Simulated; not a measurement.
# Pt3BNd, PBE: a self-consistent calculation at fixed positions

Program: an electronic-structure code (development build), plane waves with its own PAW datasets. The cell matches entry 1511262 of the Crystallography Open Database, at 1.033 times its volume per atom.

## Input

Lengths are in Å, energies in eV and positions fractional. Keys for the starting density, mixing and convergence are left out.

```yaml
crystal:
  lattice:
    - [4.032262, 0.0, 0.0]
    - [0.0, 4.032262, 0.0]
    - [0.0, 0.0, 5.102242]
  atoms:
    - { symbol: Pt, position: [0.5, 0.5, 0.1059] }
    - { symbol: B, position: [0.5, 0.5, 0.662] }
    - { symbol: Pt, position: [0.0, 0.5, 0.5] }
    - { symbol: Pt, position: [0.5, 0.0, 0.5] }
    - { symbol: Nd, position: [0.0, 0.0, 0.0] }
kpoints:
  mp_grid: { grid: [5, 5, 4], shift: [0.0, 0.0, 0.0] }
magnetization:
  spin_polarized: false
scf:
  occupations: { method: fermi_dirac }
  lower_state_search: "off"
hamiltonian:
  pseudopotentials: { kind: paw }
  xc: pbe
basis:
  ecutwfc: 420
```

## Result

- Free energy: -45058.6416 eV per cell, -9011.7283 eV per atom (its zero depends on the PAW datasets)
- Energy extrapolated to zero smearing: -45058.3361 eV per cell
- Valence electrons: 71
- k-points at the start of the run: 18
- Spin: not polarised

Electrons near each atom are the smooth valence density's integral over a sphere (radii in Å: Pt 1.40, B 1.15, Nd 1.40). The spheres may overlap, only waves up to 11 Å⁻¹ are summed, and the values aren't ionic charges.

| Atom | Electrons |
|---|---|
| Pt 1 | 17.13 |
| B 2 | 3.03 |
| Pt 3 | 17.12 |
| Pt 4 | 17.12 |
| Nd 5 | 11.58 |

Long-wave Fourier components of the smooth valence density, as its integral over the cell times exp(-iG·r), in electrons:

| h k l | d, Å | Re | Im |
|---|---|---|---|
| 0 0 1 | 5.102 | -8.89 | -7.27 |
| 0 1 0 | 4.032 | -6.51 | 0.00 |
| 1 0 0 | 4.032 | -6.51 | 0.00 |
| 0 1 1 | 3.164 | -1.33 | 5.73 |
| 0 1 -1 | 3.164 | -1.33 | -5.73 |
| 1 0 1 | 3.164 | -1.33 | 5.73 |
| 1 0 -1 | 3.164 | -1.33 | -5.73 |
| 1 1 0 | 2.851 | -3.00 | 0.00 |
| 1 -1 0 | 2.851 | -3.00 | 0.00 |
| 0 0 2 | 2.551 | 25.1 | -9.81 |
| 1 1 1 | 2.489 | 29.1 | -4.66 |
| 1 1 -1 | 2.489 | 29.1 | 4.66 |
| 1 -1 1 | 2.489 | 29.1 | -4.66 |
| 1 -1 -1 | 2.489 | 29.1 | 4.66 |

This state isn't known to be the ground state.
